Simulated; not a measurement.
# Hg4Br4S4Cu4, a composed functional: a self-consistent calculation at fixed positions

Program: an electronic-structure code (development build), plane waves with its own PAW datasets. The cell is strained, with displaced atoms. It was generated, and needn't be a real material.

## Input

Lengths are in Å, energies in eV and positions fractional. Keys for the starting density, mixing and convergence are left out.

```yaml
crystal:
  lattice:
    - [9.890284, -0.009118, -0.047259]
    - [-0.008366, 9.086213, 0.023241]
    - [-0.019538, 0.010472, 4.078528]
  atoms:
    - { symbol: Hg, position: [0.262685, 0.223062, 0.502178] }
    - { symbol: Hg, position: [0.75806, 0.781074, 0.50078] }
    - { symbol: Br, position: [0.247105, 0.974949, 0.005828] }
    - { symbol: Br, position: [0.758872, 0.031051, 0.010615] }
    - { symbol: Hg, position: [0.504825, 0.514676, 0.497072] }
    - { symbol: Hg, position: [0.99344, 0.499212, 0.479667] }
    - { symbol: S, position: [0.483739, 0.228698, 0.476566] }
    - { symbol: S, position: [0.515317, 0.760043, 0.514445] }
    - { symbol: S, position: [0.978383, 0.750767, 0.502924] }
    - { symbol: S, position: [0.018116, 0.24254, 0.503791] }
    - { symbol: Br, position: [0.25316, 0.528545, 0.989762] }
    - { symbol: Br, position: [0.744494, 0.462876, 0.012382] }
    - { symbol: Cu, position: [0.573342, 0.20544, 0.007499] }
    - { symbol: Cu, position: [0.41911, 0.79276, 0.984641] }
    - { symbol: Cu, position: [0.076042, 0.797183, 0.990647] }
    - { symbol: Cu, position: [0.918231, 0.206446, 0.999555] }
kpoints:
  mp_grid: { grid: [2, 2, 5], shift: [0.0, 0.0, 0.0] }
magnetization:
  spin_polarized: false
scf:
  occupations: { method: fermi_dirac, width: 0.1357 }
  lower_state_search: "off"
hamiltonian:
  pseudopotentials: { kind: paw }
  xc: { exchange: r2scan, correlation: pbe }
basis:
  ecutwfc: 500
```

## Result

- Free energy: -96624.9501 eV per cell, -6039.0594 eV per atom (its zero depends on the PAW datasets)
- Energy extrapolated to zero smearing: -96624.9473 eV per cell
- Valence electrons: 208
- k-points at the start of the run: 12
- Spin: not polarised

Electrons near each atom are the smooth valence density's integral over a sphere (radii in Å: Hg 1.40, Br 1.40, S 1.32, Cu 1.40). The spheres may overlap, only waves up to 11 Å⁻¹ are summed, and the values aren't ionic charges.

| Atom | Electrons |
|---|---|
| Hg 1 | 18.73 |
| Hg 2 | 18.73 |
| Br 3 | 6.23 |
| Br 4 | 6.27 |
| Hg 5 | 18.63 |
| Hg 6 | 18.67 |
| S 7 | 5.68 |
| S 8 | 5.67 |
| S 9 | 5.75 |
| S 10 | 5.54 |
| Br 11 | 6.09 |
| Br 12 | 6.09 |
| Cu 13 | 18.64 |
| Cu 14 | 18.60 |
| Cu 15 | 18.56 |
| Cu 16 | 18.68 |

Long-wave Fourier components of the smooth valence density, as its integral over the cell times exp(-iG·r), in electrons:

| h k l | d, Å | Re | Im |
|---|---|---|---|
| 1 0 0 | 9.890 | -0.66 | 1.26 |
| 0 1 0 | 9.086 | -9.03 | 0.92 |
| 1 -1 0 | 6.697 | 0.81 | -1.98 |
| 1 1 0 | 6.685 | -0.49 | 0.02 |
| 2 0 0 | 4.945 | 35.0 | 6.70 |
| 0 2 0 | 4.543 | -53.5 | -2.50 |
| 2 -1 0 | 4.347 | -26.5 | -0.53 |
| 2 1 0 | 4.340 | -24.6 | 2.23 |
| 1 -2 0 | 4.131 | -3.77 | -3.93 |
| 1 2 0 | 4.125 | 6.01 | 5.92 |
| 0 0 1 | 4.078 | 6.40 | -0.68 |
| 1 0 -1 | 3.783 | -1.83 | -0.21 |
| 1 0 1 | 3.758 | 2.80 | -2.31 |
| 0 1 1 | 3.728 | 36.2 | 0.52 |

This state isn't known to be the ground state.
